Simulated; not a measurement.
# Se4Te2Bi2, r2SCAN: a self-consistent calculation at fixed positions

Program: an electronic-structure code (development build), plane waves with its own PAW datasets. The cell is a known structure type with other elements put in, at an estimated volume. It was generated, and needn't be a real material.

## Input

Lengths are in Å, energies in eV and positions fractional. Keys for the starting density, mixing and convergence are left out.

```yaml
crystal:
  lattice:
    - [0.0, 6.49251, 0.0]
    - [6.49251, 0.0, 0.0]
    - [3.246255, 3.246255, -6.202627]
  atoms:
    - { symbol: Se, position: [0.375, 0.385, 0.75] }
    - { symbol: Se, position: [0.615, 0.125, 0.25] }
    - { symbol: Se, position: [0.875, 0.865, 0.75] }
    - { symbol: Se, position: [0.135, 0.625, 0.25] }
    - { symbol: Te, position: [0.0, 0.0, 0.0] }
    - { symbol: Te, position: [0.75, 0.25, 0.5] }
    - { symbol: Bi, position: [0.5, 0.5, 0.0] }
    - { symbol: Bi, position: [0.25, 0.75, 0.5] }
kpoints:
  mp_grid: { grid: [3, 3, 3], shift: [0.0, 0.0, 0.5] }
magnetization:
  spin_polarized: false
scf:
  occupations: { method: gaussian, width: 0.0608 }
  lower_state_search: "off"
hamiltonian:
  pseudopotentials: { kind: paw }
  xc: r2scan
basis:
  ecutwfc: 500
```

## Result

- Free energy: -60720.5667 eV per cell, -7590.0708 eV per atom (its zero depends on the PAW datasets)
- Energy extrapolated to zero smearing: -60720.5590 eV per cell
- Valence electrons: 126
- k-points at the start of the run: 6
- Spin: not polarised

Electrons near each atom are the smooth valence density's integral over a sphere (radii in Å: Se 1.40, Te 1.40, Bi 1.40). The spheres may overlap, only waves up to 11 Å⁻¹ are summed, and the values aren't ionic charges.

| Atom | Electrons |
|---|---|
| Se 1 | 14.99 |
| Se 2 | 14.99 |
| Se 3 | 14.99 |
| Se 4 | 14.99 |
| Te 5 | 13.97 |
| Te 6 | 13.97 |
| Bi 7 | 12.79 |
| Bi 8 | 12.79 |

Long-wave Fourier components of the smooth valence density, as its integral over the cell times exp(-iG·r), in electrons:

| h k l | d, Å | Re | Im |
|---|---|---|---|
| 0 1 0 | 5.752 | 0.08 | -0.08 |
| 0 1 1 | 5.752 | 0.08 | 0.08 |
| 1 0 0 | 5.752 | 0.08 | 0.08 |
| 1 0 1 | 5.752 | 0.08 | -0.08 |
| 1 1 0 | 3.690 | 40.8 | 48.7 |
| 1 1 2 | 3.690 | 40.8 | -48.7 |
| 1 -1 1 | 3.690 | 40.8 | 48.7 |
| 1 -1 -1 | 3.690 | 40.8 | -48.7 |
| 0 1 2 | 3.488 | 2.53 | -2.53 |
| 0 1 -1 | 3.488 | 2.53 | 2.53 |
| 1 0 2 | 3.488 | 2.53 | 2.53 |
| 1 0 -1 | 3.488 | 2.53 | -2.53 |
| 0 2 1 | 3.246 | -8.42 | 0.00 |
| 2 0 1 | 3.246 | -8.42 | 0.00 |

This state isn't known to be the ground state.
